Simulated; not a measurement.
# W4Se8, a composed functional: a self-consistent calculation at fixed positions

Program: an electronic-structure code (development build), plane waves with its own PAW datasets. The cell is a crystal's, with a point defect. It was generated, and needn't be a real material.

## Input

Lengths are in Å, energies in eV and positions fractional. Keys for the starting density, mixing and convergence are left out.

```yaml
crystal:
  lattice:
    - [4.869527, 2.793147, 0.025307]
    - [-1.607602, 2.766173, -0.043209]
    - [3.373844, -0.10543, 12.910969]
  atoms:
    - { symbol: W, position: [0.038922, 0.623714, 0.251155] }
    - { symbol: W, position: [0.542807, 0.123987, 0.248789] }
    - { symbol: W, position: [0.454995, 0.886132, 0.757539] }
    - { symbol: Se, position: [0.967422, 0.384016, 0.753025] }
    - { symbol: Se, position: [0.344471, 0.285585, 0.622674] }
    - { symbol: Se, position: [0.851145, 0.815769, 0.62733] }
    - { symbol: Se, position: [0.277089, 0.033273, 0.126265] }
    - { symbol: Se, position: [0.768666, 0.575667, 0.124021] }
    - { symbol: Se, position: [0.225856, 0.458465, 0.885727] }
    - { symbol: Se, position: [0.722941, 0.945052, 0.879573] }
    - { symbol: W, position: [0.146293, 0.225588, 0.383564] }
    - { symbol: Se, position: [0.623822, 0.670446, 0.371852] }
kpoints:
  mp_grid: { grid: [4, 6, 2], shift: [0.0, 0.0, 0.5] }
magnetization:
  spin_polarized: false
scf:
  occupations: { method: fermi_dirac, width: 0.071 }
  lower_state_search: "off"
hamiltonian:
  pseudopotentials: { kind: paw }
  xc:
    exchange: { pbe: { weight: 1.0, kappa: 1.047, mu: 0.2321 } }
    correlation: pbe
basis:
  ecutwfc: 420
```

## Result

- Free energy: -85460.3726 eV per cell, -7121.6977 eV per atom (its zero depends on the PAW datasets)
- Energy extrapolated to zero smearing: -85460.3068 eV per cell
- Valence electrons: 184
- k-points at the start of the run: 24
- Spin: not polarised

Electrons near each atom are the smooth valence density's integral over a sphere (radii in Å: W 1.40, Se 1.40). The spheres may overlap, only waves up to 11 Å⁻¹ are summed, and the values aren't ionic charges.

| Atom | Electrons |
|---|---|
| W 1 | 12.84 |
| W 2 | 13.00 |
| W 3 | 12.70 |
| Se 4 | 15.33 |
| Se 5 | 15.21 |
| Se 6 | 15.21 |
| Se 7 | 15.39 |
| Se 8 | 15.41 |
| Se 9 | 15.26 |
| Se 10 | 15.24 |
| W 11 | 12.52 |
| Se 12 | 15.47 |

Long-wave Fourier components of the smooth valence density, as its integral over the cell times exp(-iG·r), in electrons:

| h k l | d, Å | Re | Im |
|---|---|---|---|
| 0 0 1 | 12.873 | 3.22 | 2.84 |
| 0 0 2 | 6.436 | -46.9 | -1.10 |
| 1 0 1 | 5.495 | 1.78 | 6.20 |
| 1 0 0 | 5.474 | -0.82 | 0.51 |
| 1 0 2 | 4.717 | -3.34 | -5.84 |
| 1 0 -1 | 4.679 | -0.40 | -6.28 |
| 0 0 3 | 4.291 | -1.96 | 1.53 |
| 1 0 3 | 3.811 | 1.10 | 0.20 |
| 1 0 -2 | 3.778 | -1.31 | 1.12 |
| 0 0 4 | 3.218 | -51.9 | 2.45 |
| 0 1 -1 | 3.184 | -3.95 | 0.66 |
| 0 1 0 | 3.164 | -3.84 | 2.97 |
| 1 0 4 | 3.089 | 9.88 | 0.94 |
| 1 0 -3 | 3.064 | -3.15 | 3.47 |

This state isn't known to be the ground state.
